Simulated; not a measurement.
# Hf, PBE with spin-orbit coupling: a self-consistent calculation at fixed positions

Program: an electronic-structure code (development build), plane waves with its own PAW datasets. The cell is a known structure type with other elements put in, at an estimated volume. It was generated, and needn't be a real material.

## Input

Lengths are in Å, energies in eV and positions fractional. Keys for the starting density, mixing and convergence are left out.

```yaml
crystal:
  lattice:
    - [-1.780409, 1.780409, 1.780409]
    - [1.780409, -1.780409, 1.780409]
    - [1.780409, 1.780409, -1.780409]
  atoms:
    - { symbol: Hf, position: [0.0, 0.0, 0.0] }
kpoints:
  mp_grid: { grid: [7, 7, 7], shift: [0.0, 0.0, 0.0] }
magnetization:
  noncollinear: true
  spin_orbit: true
scf:
  occupations: { method: fermi_dirac }
hamiltonian:
  pseudopotentials: { kind: paw_fr }
  xc: pbe
basis:
  ecutwfc: 420
```

## Result

- Free energy: -15739.8382 eV per cell, -15739.8382 eV per atom (its zero depends on the PAW datasets)
- Energy extrapolated to zero smearing: -15739.8042 eV per cell
- Valence electrons: 26
- k-points at the start of the run: 20
- Spin: spinor wavefunctions, with every site's spin moment under 0.01 μB

Electrons near each atom are the smooth valence density's integral over a sphere (radii in Å: Hf 1.40). The spheres may overlap, only waves up to 11 Å⁻¹ are summed, and the values aren't ionic charges.

| Atom | Electrons |
|---|---|
| Hf 1 | 24.00 |

Long-wave Fourier components of the smooth valence density, as its integral over the cell times exp(-iG·r), in electrons:

| h k l | d, Å | Re | Im |
|---|---|---|---|
| 0 0 1 | 2.518 | 15.2 | 0.00 |
| 0 1 0 | 2.518 | 15.2 | 0.00 |
| 0 1 -1 | 2.518 | 15.2 | 0.00 |
| 1 0 0 | 2.518 | 15.2 | 0.00 |
| 1 0 -1 | 2.518 | 15.2 | 0.00 |
| 1 -1 0 | 2.518 | 15.2 | 0.00 |
| 1 1 -1 | 1.780 | 10.5 | 0.00 |
| 1 -1 1 | 1.780 | 10.5 | 0.00 |
| 1 -1 -1 | 1.780 | 10.5 | 0.00 |
| 0 1 1 | 1.454 | 7.36 | 0.00 |
| 0 1 -2 | 1.454 | 7.36 | 0.00 |
| 0 2 -1 | 1.454 | 7.36 | 0.00 |
| 1 0 1 | 1.454 | 7.36 | 0.00 |
| 1 0 -2 | 1.454 | 7.36 | 0.00 |

This state isn't known to be the ground state.
